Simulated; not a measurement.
# RuAg, PBE: a self-consistent calculation at fixed positions

Program: an electronic-structure code (development build), plane waves with its own PAW datasets. The cell is a known structure type with other elements put in, then strained and with its atoms displaced. It was generated, and needn't be a real material.

## Input

Lengths are in Å, energies in eV and positions fractional. Keys for the starting density, mixing and convergence are left out.

```yaml
crystal:
  lattice:
    - [3.074445, 0.043778, -0.009712]
    - [-1.499309, 2.61247, 0.075122]
    - [-1.536519, 0.955931, 3.815759]
  atoms:
    - { symbol: Ru, position: [0.494351, 0.503642, 0.500664] }
    - { symbol: Ag, position: [0.060226, 0.081361, 0.011277] }
kpoints:
  mp_grid: { grid: [7, 7, 5], shift: [0.0, 0.0, 0.5] }
magnetization:
  spin_polarized: false
scf:
  occupations: { method: fermi_dirac }
  lower_state_search: "off"
hamiltonian:
  pseudopotentials: { kind: paw }
  xc: pbe
basis:
  ecutwfc: 420
```

## Result

- Free energy: -13466.7648 eV per cell, -6733.3824 eV per atom (its zero depends on the PAW datasets)
- Energy extrapolated to zero smearing: -13466.7186 eV per cell
- Valence electrons: 35
- k-points at the start of the run: 123
- Spin: not polarised

Electrons near each atom are the smooth valence density's integral over a sphere (radii in Å: Ru 1.40, Ag 1.40). The spheres may overlap, only waves up to 11 Å⁻¹ are summed, and the values aren't ionic charges.

| Atom | Electrons |
|---|---|
| Ru 1 | 15.16 |
| Ag 2 | 18.50 |

Long-wave Fourier components of the smooth valence density, as its integral over the cell times exp(-iG·r), in electrons:

| h k l | d, Å | Re | Im |
|---|---|---|---|
| 0 0 1 | 3.783 | 2.96 | -0.98 |
| 1 0 0 | 2.628 | 2.08 | -4.48 |
| 1 -1 -1 | 2.572 | 2.65 | 1.73 |
| 0 1 0 | 2.533 | 1.45 | -5.17 |
| 0 1 1 | 2.437 | 16.4 | -5.99 |
| 1 0 -1 | 2.410 | 17.4 | -2.85 |
| 1 -1 0 | 2.350 | 17.3 | 1.77 |
| 1 0 1 | 1.972 | 13.0 | -3.36 |
| 1 -1 -2 | 1.958 | 13.3 | 2.56 |
| 0 0 2 | 1.892 | 12.8 | -1.13 |
| 0 1 -1 | 1.880 | 12.1 | -3.34 |
| 0 1 2 | 1.766 | 0.90 | -4.02 |
| 1 0 -2 | 1.717 | 2.07 | -1.70 |
| 1 -1 1 | 1.689 | 2.21 | 0.16 |

This state isn't known to be the ground state.
